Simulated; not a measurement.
# Rb4Mn2Na2O8, r2SCAN: a self-consistent calculation at fixed positions

Program: an electronic-structure code (development build), plane waves with its own PAW datasets. The cell matches entry 2206577 of the Crystallography Open Database, at 1.014 times its volume per atom.

## Input

Lengths are in Å, energies in eV and positions fractional. Keys for the starting density, mixing and convergence are left out.

```yaml
crystal:
  lattice:
    - [5.935262, 0.0, 0.0]
    - [0.0, 6.009908, 0.0]
    - [-0.309402, 0.0, 7.981259]
  atoms:
    - { symbol: Rb, position: [0.29985, 0.25, 0.50484] }
    - { symbol: Rb, position: [0.70015, 0.75, 0.49516] }
    - { symbol: Rb, position: [0.85438, 0.25, 0.82005] }
    - { symbol: Rb, position: [0.14562, 0.75, 0.17995] }
    - { symbol: Mn, position: [0.78706, 0.25, 0.25549] }
    - { symbol: Mn, position: [0.21294, 0.75, 0.74451] }
    - { symbol: Na, position: [0.3668, 0.25, 0.0259] }
    - { symbol: Na, position: [0.6332, 0.75, 0.9741] }
    - { symbol: O, position: [0.7983, 0.25, 0.4681] }
    - { symbol: O, position: [0.2017, 0.75, 0.5319] }
    - { symbol: O, position: [0.0524, 0.25, 0.1793] }
    - { symbol: O, position: [0.9476, 0.75, 0.8207] }
    - { symbol: O, position: [0.6402, 0.0223, 0.1813] }
    - { symbol: O, position: [0.3598, 0.5223, 0.8187] }
    - { symbol: O, position: [0.3598, 0.9777, 0.8187] }
    - { symbol: O, position: [0.6402, 0.4777, 0.1813] }
kpoints:
  mp_grid: { grid: [3, 3, 3], shift: [0.0, 0.0, 0.0] }
magnetization:
  spin_polarized: false
scf:
  occupations: { method: fermi_dirac }
  lower_state_search: "off"
hamiltonian:
  pseudopotentials: { kind: paw }
  xc: r2scan
basis:
  ecutwfc: 500
```

## Result

- Free energy: -28453.2206 eV per cell, -1778.3263 eV per atom (its zero depends on the PAW datasets)
- Energy extrapolated to zero smearing: -28452.9657 eV per cell
- Valence electrons: 132
- k-points at the start of the run: 10
- Spin: not polarised

Electrons near each atom are the smooth valence density's integral over a sphere (radii in Å: Rb 1.40, Mn 1.40, Na 1.40, O 0.95). The spheres may overlap, only waves up to 11 Å⁻¹ are summed, and the values aren't ionic charges.

| Atom | Electrons |
|---|---|
| Rb 1 | 7.48 |
| Rb 2 | 7.48 |
| Rb 3 | 7.47 |
| Rb 4 | 7.47 |
| Mn 5 | 17.07 |
| Mn 6 | 17.07 |
| Na 7 | 8.43 |
| Na 8 | 8.43 |
| O 9 | 5.68 |
| O 10 | 5.68 |
| O 11 | 5.69 |
| O 12 | 5.69 |
| O 13 | 5.68 |
| O 14 | 5.68 |
| O 15 | 5.68 |
| O 16 | 5.68 |

Long-wave Fourier components of the smooth valence density, as its integral over the cell times exp(-iG·r), in electrons:

| h k l | d, Å | Re | Im |
|---|---|---|---|
| 0 0 1 | 7.981 | 10.1 | 0.00 |
| 1 0 0 | 5.931 | -0.79 | 0.00 |
| 1 0 -1 | 4.851 | -36.0 | 0.00 |
| 0 1 1 | 4.801 | -30.6 | 0.00 |
| 0 1 -1 | 4.801 | 30.6 | 0.00 |
| 1 0 1 | 4.675 | 20.1 | 0.00 |
| 1 1 0 | 4.221 | 19.2 | 0.00 |
| 1 -1 0 | 4.221 | -19.2 | 0.00 |
| 0 0 2 | 3.991 | -15.8 | 0.00 |
| 1 1 -1 | 3.775 | -2.06 | 0.00 |
| 1 -1 -1 | 3.775 | 2.06 | 0.00 |
| 1 1 1 | 3.690 | -13.5 | 0.00 |
| 1 -1 1 | 3.690 | 13.5 | 0.00 |
| 1 0 -2 | 3.372 | -9.74 | 0.00 |

This state isn't known to be the ground state.
